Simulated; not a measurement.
# CsHo2NiO5N, r2SCAN: a self-consistent calculation at fixed positions

Program: an electronic-structure code (development build), plane waves with its own PAW datasets. The cell is a crystal's, with a point defect. It was generated, and needn't be a real material.

## Input

Lengths are in Å, energies in eV and positions fractional. Keys for the starting density, mixing and convergence are left out.

```yaml
crystal:
  lattice:
    - [0.022284, 6.064842, -0.031323]
    - [4.006576, 0.014569, -0.000215]
    - [2.014754, 3.070563, -6.075266]
  atoms:
    - { symbol: Cs, position: [0.00809, 0.008041, 0.995384] }
    - { symbol: Ho, position: [0.700787, 0.199729, 0.595078] }
    - { symbol: Ho, position: [0.29899, 0.793946, 0.407021] }
    - { symbol: Ni, position: [0.505142, 0.504632, 0.999537] }
    - { symbol: O, position: [0.111177, 0.352949, 0.294954] }
    - { symbol: O, position: [0.597911, 0.359962, 0.292314] }
    - { symbol: O, position: [0.887702, 0.651028, 0.699776] }
    - { symbol: O, position: [0.405864, 0.644813, 0.703446] }
    - { symbol: O, position: [0.498756, 0.001202, 0.99914] }
    - { symbol: "N", position: [0.370862, 0.198247, 0.555887] }
kpoints:
  mp_grid: { grid: [4, 5, 3], shift: [0.0, 0.5, 0.0] }
magnetization:
  spin_polarized: false
scf:
  occupations: { method: fermi_dirac }
  lower_state_search: standard
hamiltonian:
  pseudopotentials: { kind: paw }
  xc: r2scan
basis:
  ecutwfc: 500
```

## Result

- Free energy: -37417.4735 eV per cell, -3741.7474 eV per atom (its zero depends on the PAW datasets)
- Energy extrapolated to zero smearing: -37417.1293 eV per cell
- Valence electrons: 104
- k-points at the start of the run: 31
- Spin: not polarised

Electrons near each atom are the smooth valence density's integral over a sphere (radii in Å: Cs 1.40, Ho 1.40, Ni 1.38, O 0.95, N 1.02). The spheres may overlap, only waves up to 11 Å⁻¹ are summed, and the values aren't ionic charges.

| Atom | Electrons |
|---|---|
| Cs 1 | 6.75 |
| Ho 2 | 18.89 |
| Ho 3 | 18.83 |
| Ni 4 | 17.32 |
| O 5 | 5.55 |
| O 6 | 5.55 |
| O 7 | 5.56 |
| O 8 | 5.51 |
| O 9 | 5.65 |
| N 10 | 4.69 |

Long-wave Fourier components of the smooth valence density, as its integral over the cell times exp(-iG·r), in electrons:

| h k l | d, Å | Re | Im |
|---|---|---|---|
| 0 0 1 | 6.059 | -12.2 | 2.06 |
| 1 0 1 | 5.446 | -22.4 | 2.09 |
| 1 0 0 | 5.401 | -29.8 | -3.03 |
| 0 1 1 | 3.804 | -8.07 | 4.25 |
| 0 1 0 | 3.804 | -7.36 | -3.15 |
| 1 0 2 | 3.378 | 4.56 | -0.32 |
| 1 1 1 | 3.354 | -12.7 | -3.97 |
| 1 0 -1 | 3.346 | 9.56 | 3.87 |
| 1 -1 0 | 3.332 | -12.9 | -2.63 |
| 2 0 1 | 3.032 | 29.3 | -4.37 |
| 0 0 2 | 3.030 | 18.8 | -2.67 |
| 1 1 2 | 2.942 | 32.6 | 2.41 |
| 1 1 0 | 2.928 | 30.2 | 0.51 |
| 1 -1 1 | 2.926 | 33.2 | 2.80 |

This state isn't known to be the ground state.
